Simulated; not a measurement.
# Sc2Ge2Hg2, PBE: a self-consistent calculation at fixed positions

Program: an electronic-structure code (development build), plane waves with its own PAW datasets. The cell is a known structure type with other elements put in, then strained and with its atoms displaced. It was generated, and needn't be a real material.

## Input

Lengths are in Å, energies in eV and positions fractional. Keys for the starting density, mixing and convergence are left out.

```yaml
crystal:
  lattice:
    - [2.349094, 3.956758, 0.097644]
    - [-2.181504, 3.86, 0.056982]
    - [0.064613, 0.141857, 7.073988]
  atoms:
    - { symbol: Sc, position: [0.989385, 0.014659, 0.99935] }
    - { symbol: Sc, position: [0.995945, 0.000923, 0.502805] }
    - { symbol: Ge, position: [0.333948, 0.334637, 0.301262] }
    - { symbol: Ge, position: [0.678032, 0.661251, 0.797835] }
    - { symbol: Hg, position: [0.335857, 0.318663, 0.703706] }
    - { symbol: Hg, position: [0.668753, 0.661092, 0.193033] }
kpoints:
  mp_grid: { grid: [5, 5, 3], shift: [0.5, 0.5, 0.5] }
magnetization:
  spin_polarized: false
scf:
  occupations: { method: fermi_dirac }
  lower_state_search: "off"
hamiltonian:
  pseudopotentials: { kind: paw }
  xc: pbe
basis:
  ecutwfc: 420
```

## Result

- Free energy: -40489.9149 eV per cell, -6748.3191 eV per atom (its zero depends on the PAW datasets)
- Energy extrapolated to zero smearing: -40489.8217 eV per cell
- Valence electrons: 90
- k-points at the start of the run: 38
- Spin: not polarised

Electrons near each atom are the smooth valence density's integral over a sphere (radii in Å: Sc 1.40, Ge 1.40, Hg 1.40). The spheres may overlap, only waves up to 11 Å⁻¹ are summed, and the values aren't ionic charges.

| Atom | Electrons |
|---|---|
| Sc 1 | 9.48 |
| Sc 2 | 9.44 |
| Ge 3 | 12.94 |
| Ge 4 | 12.98 |
| Hg 5 | 18.79 |
| Hg 6 | 18.78 |

Long-wave Fourier components of the smooth valence density, as its integral over the cell times exp(-iG·r), in electrons:

| h k l | d, Å | Re | Im |
|---|---|---|---|
| 0 0 1 | 7.069 | 0.89 | 0.68 |
| 1 0 0 | 3.990 | -10.1 | 1.34 |
| 1 1 0 | 3.903 | -11.6 | -0.53 |
| 0 1 0 | 3.846 | -10.3 | -1.80 |
| 0 0 2 | 3.534 | -25.3 | -4.88 |
| 1 0 1 | 3.528 | 5.35 | 14.1 |
| 1 1 1 | 3.475 | -5.46 | -15.0 |
| 1 0 -1 | 3.424 | -5.19 | 13.2 |
| 0 1 1 | 3.386 | 5.08 | 13.6 |
| 0 1 -1 | 3.372 | -6.84 | 11.2 |
| 1 1 -1 | 3.362 | 5.01 | -11.6 |
| 1 0 2 | 2.693 | 28.5 | 2.42 |
| 1 1 2 | 2.673 | 26.3 | 1.16 |
| 0 1 2 | 2.609 | 27.6 | 1.47 |

This state isn't known to be the ground state.
